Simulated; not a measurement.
# La4Pb2Zn10, PBE: a self-consistent calculation at fixed positions

Program: an electronic-structure code (development build), plane waves with its own PAW datasets. The cell is disordered. It was generated, and needn't be a real material.

## Input

Lengths are in Å, energies in eV and positions fractional. Keys for the starting density, mixing and convergence are left out.

```yaml
crystal:
  lattice:
    - [6.795097, -0.935159, 1.082171]
    - [-0.493433, 7.646973, 0.233239]
    - [-0.57715, 0.435786, 7.272105]
  atoms:
    - { symbol: La, position: [0.443249, 0.721553, 0.794982] }
    - { symbol: La, position: [0.86933, 0.026298, 0.541445] }
    - { symbol: La, position: [0.983686, 0.300896, 0.958211] }
    - { symbol: La, position: [0.742496, 0.452126, 0.57118] }
    - { symbol: Pb, position: [0.521161, 0.171665, 0.99514] }
    - { symbol: Pb, position: [0.137783, 0.422838, 0.332798] }
    - { symbol: Zn, position: [0.214083, 0.056473, 0.247702] }
    - { symbol: Zn, position: [0.18364, 0.981313, 0.916014] }
    - { symbol: Zn, position: [0.662359, 0.509867, 0.058668] }
    - { symbol: Zn, position: [0.430007, 0.102253, 0.531518] }
    - { symbol: Zn, position: [0.007008, 0.723346, 0.764367] }
    - { symbol: Zn, position: [0.099756, 0.747074, 0.42155] }
    - { symbol: Zn, position: [0.009387, 0.664913, 0.108053] }
    - { symbol: Zn, position: [0.812265, 0.901457, 0.959583] }
    - { symbol: Zn, position: [0.689819, 0.749083, 0.280748] }
    - { symbol: Zn, position: [0.300028, 0.364494, 0.643433] }
kpoints:
  mp_grid: { grid: [3, 3, 3], shift: [0.0, 0.0, 0.5] }
magnetization:
  spin_polarized: false
scf:
  occupations: { method: fermi_dirac }
  lower_state_search: "off"
hamiltonian:
  pseudopotentials: { kind: paw }
  xc: pbe
basis:
  ecutwfc: 420
```

## Result

- Free energy: -82003.2317 eV per cell, -5125.2020 eV per atom (its zero depends on the PAW datasets)
- Energy extrapolated to zero smearing: -82003.0725 eV per cell
- Valence electrons: 192
- k-points at the start of the run: 14
- Spin: not polarised

Electrons near each atom are the smooth valence density's integral over a sphere (radii in Å: La 1.40, Pb 1.40, Zn 1.40). The spheres may overlap, only waves up to 11 Å⁻¹ are summed, and the values aren't ionic charges.

| Atom | Electrons |
|---|---|
| La 1 | 8.23 |
| La 2 | 8.27 |
| La 3 | 8.32 |
| La 4 | 8.32 |
| Pb 5 | 12.14 |
| Pb 6 | 12.22 |
| Zn 7 | 11.32 |
| Zn 8 | 11.46 |
| Zn 9 | 11.28 |
| Zn 10 | 11.14 |
| Zn 11 | 11.48 |
| Zn 12 | 11.36 |
| Zn 13 | 11.48 |
| Zn 14 | 11.41 |
| Zn 15 | 11.19 |
| Zn 16 | 11.32 |

Long-wave Fourier components of the smooth valence density, as its integral over the cell times exp(-iG·r), in electrons:

| h k l | d, Å | Re | Im |
|---|---|---|---|
| 0 1 0 | 7.477 | 3.97 | 11.9 |
| 0 0 1 | 7.245 | 11.4 | -1.10 |
| 1 0 0 | 6.786 | 20.8 | -8.47 |
| 1 -1 0 | 5.617 | 12.9 | -35.5 |
| 0 1 1 | 5.517 | 10.7 | 11.3 |
| 1 0 1 | 5.192 | 3.31 | 8.32 |
| 0 1 -1 | 4.937 | 1.84 | 1.56 |
| 1 0 -1 | 4.744 | 1.11 | 24.1 |
| 1 1 0 | 4.588 | -21.9 | 15.4 |
| 1 -1 -1 | 4.458 | 6.48 | -8.43 |
| 1 -1 1 | 4.421 | 1.85 | -13.1 |
| 1 1 1 | 4.124 | -4.71 | 5.78 |
| 0 2 0 | 3.738 | -1.71 | -5.04 |
| 1 1 -1 | 3.668 | 17.8 | -24.5 |

This state isn't known to be the ground state.
